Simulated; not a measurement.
# Pt12P4, r2SCAN: a self-consistent calculation at fixed positions

Program: an electronic-structure code (development build), plane waves with its own PAW datasets. The cell is a crystal's, with a point defect. It was generated, and needn't be a real material.

## Input

Lengths are in Å, energies in eV and positions fractional. Keys for the starting density, mixing and convergence are left out.

```yaml
crystal:
  lattice:
    - [5.762776, 0.136892, -0.217345]
    - [0.170685, 7.415321, -0.166297]
    - [-0.188043, -0.115392, 5.163248]
  atoms:
    - { symbol: Pt, position: [0.017721, 0.242353, 0.880685] }
    - { symbol: Pt, position: [0.46298, 0.746065, 0.366824] }
    - { symbol: Pt, position: [0.527335, 0.24882, 0.641825] }
    - { symbol: Pt, position: [0.982691, 0.747727, 0.136611] }
    - { symbol: P, position: [0.878068, 0.258027, 0.454188] }
    - { symbol: P, position: [0.620341, 0.763811, 0.955998] }
    - { symbol: P, position: [0.379393, 0.258498, 0.043996] }
    - { symbol: Pt, position: [0.116257, 0.742624, 0.535896] }
    - { symbol: Pt, position: [0.187572, 0.061537, 0.339918] }
    - { symbol: Pt, position: [0.318267, 0.935969, 0.830497] }
    - { symbol: Pt, position: [0.695161, 0.436018, 0.159578] }
    - { symbol: Pt, position: [0.818232, 0.561182, 0.661224] }
    - { symbol: P, position: [0.819915, 0.942624, 0.65805] }
    - { symbol: Pt, position: [0.666795, 0.05204, 0.159156] }
    - { symbol: Pt, position: [0.319655, 0.561809, 0.835976] }
    - { symbol: Pt, position: [0.173275, 0.43131, 0.335668] }
kpoints:
  mp_grid: { grid: [3, 3, 4], shift: [0.5, 0.0, 0.0] }
magnetization:
  spin_polarized: false
scf:
  occupations: { method: fermi_dirac, width: 0.0266 }
  lower_state_search: "off"
hamiltonian:
  pseudopotentials: { kind: paw }
  xc: r2scan
total_charge: 1
basis:
  ecutwfc: 500
```

## Result

- Free energy: -153494.4295 eV per cell, -9593.4018 eV per atom (its zero depends on the PAW datasets)
- Energy extrapolated to zero smearing: -153494.4209 eV per cell
- Valence electrons: 235
- k-points at the start of the run: 19
- Spin: not polarised

Electrons near each atom are the smooth valence density's integral over a sphere (radii in Å: Pt 1.40, P 1.39). The spheres may overlap, only waves up to 11 Å⁻¹ are summed, and the values aren't ionic charges.

| Atom | Electrons |
|---|---|
| Pt 1 | 17.33 |
| Pt 2 | 17.40 |
| Pt 3 | 17.23 |
| Pt 4 | 17.63 |
| P 5 | 5.87 |
| P 6 | 5.88 |
| P 7 | 5.95 |
| Pt 8 | 18.65 |
| Pt 9 | 17.24 |
| Pt 10 | 17.51 |
| Pt 11 | 17.35 |
| Pt 12 | 17.33 |
| P 13 | 4.63 |
| Pt 14 | 17.34 |
| Pt 15 | 17.39 |
| Pt 16 | 17.42 |

Long-wave Fourier components of the smooth valence density, as its integral over the cell times exp(-iG·r), in electrons:

| h k l | d, Å | Re | Im |
|---|---|---|---|
| 0 1 0 | 7.404 | -11.3 | 7.77 |
| 1 0 0 | 5.747 | 4.37 | -19.5 |
| 0 0 1 | 5.149 | -4.36 | -7.42 |
| 1 1 0 | 4.641 | 5.69 | -4.22 |
| 1 -1 0 | 4.445 | -20.2 | -16.0 |
| 0 1 -1 | 4.313 | 2.86 | -2.00 |
| 0 1 1 | 4.146 | 9.26 | -17.5 |
| 1 0 -1 | 3.981 | -8.95 | 17.3 |
| 1 0 1 | 3.704 | 7.06 | 8.68 |
| 0 2 0 | 3.702 | -5.62 | -7.41 |
| 1 1 -1 | 3.603 | -4.86 | -6.55 |
| 1 -1 -1 | 3.417 | -4.06 | 17.4 |
| 1 -1 1 | 3.315 | 10.9 | 5.73 |
| 1 1 1 | 3.310 | 5.49 | 2.24 |

This state isn't known to be the ground state.
